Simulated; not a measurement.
# MoO6CoSr2, r2SCAN: a self-consistent calculation at fixed positions

Program: an electronic-structure code (development build), plane waves with its own PAW datasets. The cell is disordered. It was generated, and needn't be a real material.

## Input

Lengths are in Å, energies in eV and positions fractional. Keys for the starting density, mixing and convergence are left out.

```yaml
crystal:
  lattice:
    - [4.852574, 0.567864, -0.361808]
    - [0.212243, 5.480066, -0.236091]
    - [0.810403, 0.174083, 4.76529]
  atoms:
    - { symbol: Mo, position: [0.599622, 0.181551, 0.617877] }
    - { symbol: O, position: [0.589153, 0.32177, 0.041245] }
    - { symbol: O, position: [0.087085, 0.951961, 0.149226] }
    - { symbol: O, position: [0.508083, 0.600524, 0.847366] }
    - { symbol: O, position: [0.438761, 0.1123, 0.220018] }
    - { symbol: O, position: [0.645268, 0.854173, 0.910194] }
    - { symbol: O, position: [0.852051, 0.202908, 0.217802] }
    - { symbol: Co, position: [0.094808, 0.997278, 0.730495] }
    - { symbol: Sr, position: [0.030091, 0.502255, 0.893541] }
    - { symbol: Sr, position: [0.460918, 0.67813, 0.353278] }
kpoints:
  mp_grid: { grid: [4, 4, 4], shift: [0.5, 0.5, 0.5] }
magnetization:
  spin_polarized: false
scf:
  occupations: { method: methfessel_paxton, width: 0.0375 }
  lower_state_search: "off"
hamiltonian:
  pseudopotentials: { kind: paw }
  xc: r2scan
basis:
  ecutwfc: 500
```

## Result

- Free energy: -20604.5697 eV per cell, -2060.4570 eV per atom (its zero depends on the PAW datasets)
- Energy extrapolated to zero smearing: -20604.5699 eV per cell
- Valence electrons: 87
- k-points at the start of the run: 32
- Spin: not polarised

Electrons near each atom are the smooth valence density's integral over a sphere (radii in Å: Mo 1.40, O 0.95, Co 1.39, Sr 1.40). The spheres may overlap, only waves up to 11 Å⁻¹ are summed, and the values aren't ionic charges.

| Atom | Electrons |
|---|---|
| Mo 1 | 12.54 |
| O 2 | 5.66 |
| O 3 | 5.54 |
| O 4 | 5.64 |
| O 5 | 5.54 |
| O 6 | 5.54 |
| O 7 | 5.57 |
| Co 8 | 16.50 |
| Sr 9 | 8.21 |
| Sr 10 | 8.25 |

Long-wave Fourier components of the smooth valence density, as the integral over the cell of the density times exp(-iG·r), in electrons:

| h k l | d, Å | Re | Im |
|---|---|---|---|
| 0 1 0 | 5.420 | 17.0 | -7.68 |
| 1 0 0 | 4.815 | -6.57 | 1.56 |
| 0 0 1 | 4.813 | 9.46 | 12.1 |
| 1 1 0 | 3.920 | 19.5 | -3.76 |
| 0 1 -1 | 3.627 | -3.05 | -1.41 |
| 1 0 1 | 3.585 | 6.58 | 9.69 |
| 0 1 1 | 3.572 | -8.13 | 7.89 |
| 1 -1 0 | 3.347 | 2.34 | -7.15 |
| 1 0 -1 | 3.248 | 1.86 | -5.48 |
| 1 1 1 | 3.148 | -3.70 | 0.46 |
| 1 1 -1 | 2.942 | -3.65 | -4.38 |
| 1 -1 1 | 2.854 | 7.05 | 8.41 |
| 0 2 0 | 2.710 | 7.17 | -8.69 |
| 1 -1 -1 | 2.652 | -1.14 | -7.66 |

This state isn't known to be the ground state. Spin polarisation was switched off, and a magnetic state may lie much lower.
